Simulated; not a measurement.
# La2Pd4Si4, r2SCAN: a self-consistent calculation at fixed positions

Program: an electronic-structure code (development build), plane waves with its own PAW datasets. The cell is a slab in vacuum. It was generated, and needn't be a real material.

## Input

Lengths are in Å, energies in eV and positions fractional. Keys for the starting density, mixing and convergence are left out.

```yaml
crystal:
  lattice:
    - [4.279148, 0.0, 0.0]
    - [2.104845, 5.298417, 0.0]
    - [0.0, 0.0, 15.771645]
  atoms:
    - { symbol: La, position: [0.990525, 0.046644, 0.035499] }
    - { symbol: La, position: [0.832688, 0.352569, 0.270923] }
    - { symbol: Pd, position: [0.107981, 0.774584, 0.21348] }
    - { symbol: Pd, position: [0.965322, 0.101075, 0.452044] }
    - { symbol: Pd, position: [0.709725, 0.614678, 0.087771] }
    - { symbol: Pd, position: [0.566504, 0.935598, 0.332476] }
    - { symbol: Si, position: [0.305326, 0.410206, 0.120311] }
    - { symbol: Si, position: [0.170137, 0.736955, 0.368582] }
    - { symbol: Si, position: [0.521461, 0.000871, 0.18421] }
    - { symbol: Si, position: [0.368381, 0.314124, 0.423598] }
kpoints:
  mp_grid: { grid: [5, 4, 1], shift: [0.0, 0.5, 0.0] }
magnetization:
  spin_polarized: false
scf:
  occupations: { method: cold, width: 0.0191 }
  lower_state_search: "off"
hamiltonian:
  pseudopotentials: { kind: paw }
  xc: r2scan
basis:
  ecutwfc: 500
```

## Result

- Free energy: -43033.6083 eV per cell, -4303.3608 eV per atom (its zero depends on the PAW datasets)
- Energy extrapolated to zero smearing: -43033.6084 eV per cell
- Valence electrons: 110
- k-points at the start of the run: 10
- Spin: not polarised

Electrons near each atom are the smooth valence density's integral over a sphere (radii in Å: La 1.40, Pd 1.40, Si 1.40). The spheres may overlap, only waves up to 11 Å⁻¹ are summed, and the values aren't ionic charges.

| Atom | Electrons |
|---|---|
| La 1 | 8.18 |
| La 2 | 8.24 |
| Pd 3 | 17.61 |
| Pd 4 | 17.38 |
| Pd 5 | 17.46 |
| Pd 6 | 17.61 |
| Si 7 | 3.61 |
| Si 8 | 3.64 |
| Si 9 | 3.72 |
| Si 10 | 3.39 |

Long-wave Fourier components of the smooth valence density, as the integral over the cell of the density times exp(-iG·r), in electrons:

| h k l | d, Å | Re | Im |
|---|---|---|---|
| 0 0 1 | 15.772 | 0.56 | -70.7 |
| 0 0 2 | 7.886 | -3.18 | -0.08 |
| 0 1 0 | 5.298 | 19.0 | 13.0 |
| 0 0 3 | 5.257 | 1.13 | -18.8 |
| 0 1 1 | 5.023 | -4.25 | 6.11 |
| 0 1 -1 | 5.023 | -36.2 | 25.4 |
| 0 1 2 | 4.398 | 16.6 | 5.87 |
| 0 1 -2 | 4.398 | -10.7 | -38.9 |
| 1 0 0 | 3.977 | 13.9 | 14.2 |
| 1 1 0 | 3.959 | 9.12 | -10.3 |
| 0 0 4 | 3.943 | 2.59 | -3.95 |
| 1 0 1 | 3.856 | 3.79 | 0.81 |
| 1 0 -1 | 3.856 | -9.16 | 8.28 |
| 1 1 1 | 3.840 | -5.86 | -5.18 |

This state isn't known to be the ground state.
